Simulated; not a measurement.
# Zr8O15, r2SCAN: a self-consistent calculation at fixed positions

Program: an electronic-structure code (development build), plane waves with its own PAW datasets. The cell is a crystal's, with a point defect. It was generated, and needn't be a real material.

## Input

Lengths are in Å, energies in eV and positions fractional. Keys for the starting density, mixing and convergence are left out.

```yaml
crystal:
  lattice:
    - [0.0, 5.15007869, 5.15007869]
    - [5.15007869, 0.0, 5.15007869]
    - [5.15007869, 5.15007869, 0.0]
  atoms:
    - { symbol: Zr, position: [0.005779308, 0.005779308, 0.005779308] }
    - { symbol: Zr, position: [0.005779308, 0.005779308, 0.482662077] }
    - { symbol: Zr, position: [0.005779308, 0.482662077, 0.005779308] }
    - { symbol: Zr, position: [0.0, 0.5, 0.5] }
    - { symbol: Zr, position: [0.482662077, 0.005779308, 0.005779308] }
    - { symbol: Zr, position: [0.5, 0.0, 0.5] }
    - { symbol: Zr, position: [0.5, 0.5, 0.0] }
    - { symbol: Zr, position: [0.5, 0.5, 0.5] }
    - { symbol: O, position: [0.125, 0.125, 0.125] }
    - { symbol: O, position: [0.125, 0.125, 0.625] }
    - { symbol: O, position: [0.125, 0.625, 0.125] }
    - { symbol: O, position: [0.125, 0.625, 0.625] }
    - { symbol: O, position: [0.625, 0.125, 0.125] }
    - { symbol: O, position: [0.625, 0.125, 0.625] }
    - { symbol: O, position: [0.625, 0.625, 0.125] }
    - { symbol: O, position: [0.625, 0.625, 0.625] }
    - { symbol: O, position: [0.375, 0.375, 0.375] }
    - { symbol: O, position: [0.375, 0.375, 0.875] }
    - { symbol: O, position: [0.375, 0.875, 0.375] }
    - { symbol: O, position: [0.375, 0.875, 0.875] }
    - { symbol: O, position: [0.875, 0.375, 0.375] }
    - { symbol: O, position: [0.875, 0.375, 0.875] }
    - { symbol: O, position: [0.875, 0.875, 0.375] }
kpoints:
  mp_grid: { grid: [3, 3, 3], shift: [0.0, 0.0, 0.0] }
magnetization:
  spin_polarized: true
  initial_magnetization: 1.0
scf:
  occupations: { method: fermi_dirac, width: 0.017 }
hamiltonian:
  pseudopotentials: { kind: paw }
  xc: r2scan
basis:
  ecutwfc: 500
total_charge: 1
```

## Result

- Free energy: -42145.6923 eV per cell, -1832.4214 eV per atom (its zero depends on the PAW datasets)
- Energy extrapolated to zero smearing: -42145.6923 eV per cell
- Valence electrons: 185
- k-points at the start of the run: 4
- Spin: collinear
- Total spin moment of the cell: about 0.9 μB

Electrons near each atom are the smooth valence density's integral over a sphere (radii in Å: Zr 1.40, O 0.95). The spheres may overlap, only waves up to 11 Å⁻¹ are summed, and the values aren't ionic charges. The spin moments are the program's own, from other spheres that don't overlap.

| Atom | Electrons | Spin moment, μB |
|---|---|---|
| Zr 1 | 9.97 | 0.04 |
| Zr 2 | 9.97 | 0.04 |
| Zr 3 | 9.97 | 0.04 |
| Zr 4 | 9.95 | 0.00 |
| Zr 5 | 9.97 | 0.04 |
| Zr 6 | 9.95 | 0.00 |
| Zr 7 | 9.95 | 0.00 |
| Zr 8 | 9.95 | 0.00 |
| O 9 | 5.88 | 0.03 |
| O 10 | 5.77 | 0.02 |
| O 11 | 5.77 | 0.02 |
| O 12 | 5.77 | 0.02 |
| O 13 | 5.77 | 0.02 |
| O 14 | 5.77 | 0.02 |
| O 15 | 5.77 | 0.02 |
| O 16 | 5.80 | 0.00 |
| O 17 | 5.80 | 0.01 |
| O 18 | 5.81 | 0.00 |
| O 19 | 5.81 | 0.00 |
| O 20 | 5.81 | 0.00 |
| O 21 | 5.81 | 0.00 |
| O 22 | 5.81 | 0.00 |
| O 23 | 5.81 | 0.00 |

Long-wave Fourier components of the smooth valence density, as its integral over the cell times exp(-iG·r), in electrons:

| h k l | d, Å | Re | Im |
|---|---|---|---|
| 0 0 1 | 5.947 | -4.01 | -6.02 |
| 0 1 0 | 5.947 | -4.01 | -6.02 |
| 1 0 0 | 5.947 | -4.01 | -6.02 |
| 1 1 1 | 5.947 | 4.01 | -6.02 |
| 0 1 1 | 5.150 | 0.00 | -8.05 |
| 1 0 1 | 5.150 | 0.00 | -8.05 |
| 1 1 0 | 5.150 | 0.00 | -8.05 |
| 0 1 -1 | 3.642 | -4.90 | 0.00 |
| 1 0 -1 | 3.642 | -4.90 | 0.00 |
| 1 1 2 | 3.642 | 4.90 | 0.00 |
| 1 -1 0 | 3.642 | -4.90 | 0.00 |
| 1 2 1 | 3.642 | 4.90 | 0.00 |
| 2 1 1 | 3.642 | 4.90 | 0.00 |
| 0 1 2 | 3.106 | 3.15 | -3.72 |

This state isn't known to be the ground state.
